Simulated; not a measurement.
# Co2, PBE: a self-consistent calculation at fixed positions

Program: an electronic-structure code (development build), plane waves with its own PAW datasets. The cell is a known structure type with other elements put in, at an estimated volume. It was generated, and needn't be a real material.

## Input

Lengths are in Å, energies in eV and positions fractional. Keys for the starting density, mixing and convergence are left out.

```yaml
crystal:
  lattice:
    - [2.52423743, 0.0405483, 0.00037425]
    - [0.07847905, 2.51046693, 0.04593424]
    - [0.08245495, 0.01064738, 3.57754264]
  atoms:
    - { symbol: Co, position: [0.014851277, 0.028813606, 0.027335351], spin: 2.32, spin_axis: [0.0, 0.0, 1.0] }
    - { symbol: Co, position: [0.498734415, 0.519602339, 0.504866478], spin: 2.32, spin_axis: [0.63585, 0.0, 0.77181] }
kpoints:
  mp_grid: { grid: [7, 7, 5], shift: [0.0, 0.5, 0.5] }
magnetization:
  noncollinear: true
  spin_orbit: false
scf:
  occupations: { method: gaussian, width: 0.154 }
hamiltonian:
  pseudopotentials: { kind: paw }
  xc: pbe
basis:
  ecutwfc: 420
```

## Result

The moments were held by a constraint that the input above leaves out: spin_locking {"lock_directions": true}.

- Free energy: -10252.1541 eV per cell, -5126.0770 eV per atom (its zero depends on the PAW datasets)
- Energy extrapolated to zero smearing: -10252.1388 eV per cell
- Valence electrons: 34
- k-points at the start of the run: 123
- Spin: spinor wavefunctions
- Total spin moment of the cell: about (1.1, 0.0, 3.0) μB

Electrons near each atom are the smooth valence density's integral over a sphere (radii in Å: Co 1.39). The spheres may overlap, only waves up to 11 Å⁻¹ are summed, and the values aren't ionic charges. The spin moments are the program's own, under a smooth weight round each atom that overlaps its neighbours', so an atom can show some of a neighbour's spin and they needn't add up to the total.

| Atom | Electrons | Spin moment (x, y, z), μB |
|---|---|---|
| Co 1 | 16.96 | 0.01, 0.00, 1.69 |
| Co 2 | 16.96 | 1.07, 0.00, 1.31 |

Long-wave Fourier components of the smooth valence density, as its integral over the cell times exp(-iG·r), in electrons:

| h k l | d, Å | Re | Im |
|---|---|---|---|
| 0 0 1 | 3.577 | -0.20 | -1.92 |
| 1 0 0 | 2.521 | -0.05 | -1.15 |
| 0 1 0 | 2.509 | -0.10 | -0.65 |
| 1 0 1 | 2.083 | 19.3 | -2.80 |
| 0 1 1 | 2.074 | 18.9 | -4.89 |
| 1 0 -1 | 2.039 | 19.3 | 1.13 |
| 0 1 -1 | 2.034 | 19.2 | -0.98 |
| 1 1 0 | 1.821 | 17.1 | -3.37 |
| 0 0 2 | 1.788 | 16.6 | -3.41 |
| 1 -1 0 | 1.738 | 16.6 | 1.82 |
| 1 1 1 | 1.644 | -0.69 | -2.26 |
| 1 1 -1 | 1.603 | -0.01 | -0.14 |
| 1 -1 1 | 1.564 | 0.01 | -1.37 |
| 1 -1 -1 | 1.563 | -0.15 | 0.71 |
